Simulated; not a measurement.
# H6Br2F2K2N2, PBE: a self-consistent calculation at fixed positions

Program: an electronic-structure code (development build), plane waves with its own PAW datasets. The cell is a stack of two films. It was generated, and needn't be a real material.

## Input

Lengths are in Å, energies in eV and positions fractional. Keys for the starting density, mixing and convergence are left out.

```yaml
crystal:
  lattice:
    - [3.818919, -0.02608, -0.007668]
    - [-0.042303, 6.179146, -0.034429]
    - [-0.018874, -0.052247, 9.30025]
  atoms:
    - { symbol: H, position: [0.765968, 0.915225, 0.296901] }
    - { symbol: H, position: [0.27312, 0.296244, 0.093426] }
    - { symbol: Br, position: [0.76237, 0.462288, 0.297468] }
    - { symbol: Br, position: [0.282462, 0.756614, 0.099315] }
    - { symbol: F, position: [0.262252, 0.117016, 0.300977] }
    - { symbol: F, position: [0.77594, 0.109677, 0.098209] }
    - { symbol: H, position: [0.421816, 0.604266, 0.59333] }
    - { symbol: H, position: [0.920378, 0.800079, 0.799838] }
    - { symbol: H, position: [0.340726, 0.818777, 0.805184] }
    - { symbol: H, position: [0.850954, 0.593766, 0.596749] }
    - { symbol: K, position: [0.627749, 0.028632, 0.570977] }
    - { symbol: K, position: [0.137347, 0.383306, 0.832936] }
    - { symbol: "N", position: [0.632105, 0.498566, 0.595768] }
    - { symbol: "N", position: [0.133862, 0.909209, 0.80096] }
kpoints:
  mp_grid: { grid: [5, 3, 2], shift: [0.5, 0.5, 0.5] }
magnetization:
  spin_polarized: false
scf:
  occupations: { method: fermi_dirac }
  lower_state_search: "off"
hamiltonian:
  pseudopotentials: { kind: paw }
  xc: pbe
basis:
  ecutwfc: 420
```

## Result

- Free energy: -11115.2833 eV per cell, -793.9488 eV per atom (its zero depends on the PAW datasets)
- Energy extrapolated to zero smearing: -11115.1613 eV per cell
- Valence electrons: 62
- k-points at the start of the run: 15
- Spin: not polarised

Electrons near each atom are the smooth valence density's integral over a sphere (radii in Å: H 0.66, Br 1.40, F 0.96, K 1.40, N 1.02). The spheres may overlap, only waves up to 11 Å⁻¹ are summed, and the values aren't ionic charges.

| Atom | Electrons |
|---|---|
| H 1 | 0.34 |
| H 2 | 0.35 |
| Br 3 | 5.72 |
| Br 4 | 5.76 |
| F 5 | 6.51 |
| F 6 | 6.49 |
| H 7 | 0.93 |
| H 8 | 0.92 |
| H 9 | 1.06 |
| H 10 | 0.98 |
| K 11 | 7.82 |
| K 12 | 7.83 |
| N 13 | 5.08 |
| N 14 | 5.12 |

Long-wave Fourier components of the smooth valence density, as its integral over the cell times exp(-iG·r), in electrons:

| h k l | d, Å | Re | Im |
|---|---|---|---|
| 0 0 1 | 9.300 | 0.57 | -1.00 |
| 0 1 0 | 6.178 | 5.73 | -6.16 |
| 0 1 -1 | 5.173 | 5.57 | 5.18 |
| 0 1 1 | 5.120 | -3.03 | -2.80 |
| 0 0 2 | 4.650 | -7.54 | -5.68 |
| 1 0 0 | 3.819 | -0.26 | -0.35 |
| 0 1 -2 | 3.736 | -1.94 | 7.11 |
| 0 1 2 | 3.695 | 4.97 | -2.40 |
| 1 0 -1 | 3.538 | 6.32 | -10.1 |
| 1 0 1 | 3.527 | 11.5 | -4.77 |
| 1 -1 0 | 3.268 | -3.72 | 0.10 |
| 1 1 0 | 3.228 | 1.08 | -2.07 |
| 0 0 3 | 3.100 | -4.09 | 3.44 |
| 0 2 0 | 3.089 | 11.1 | -2.46 |

This state isn't known to be the ground state.
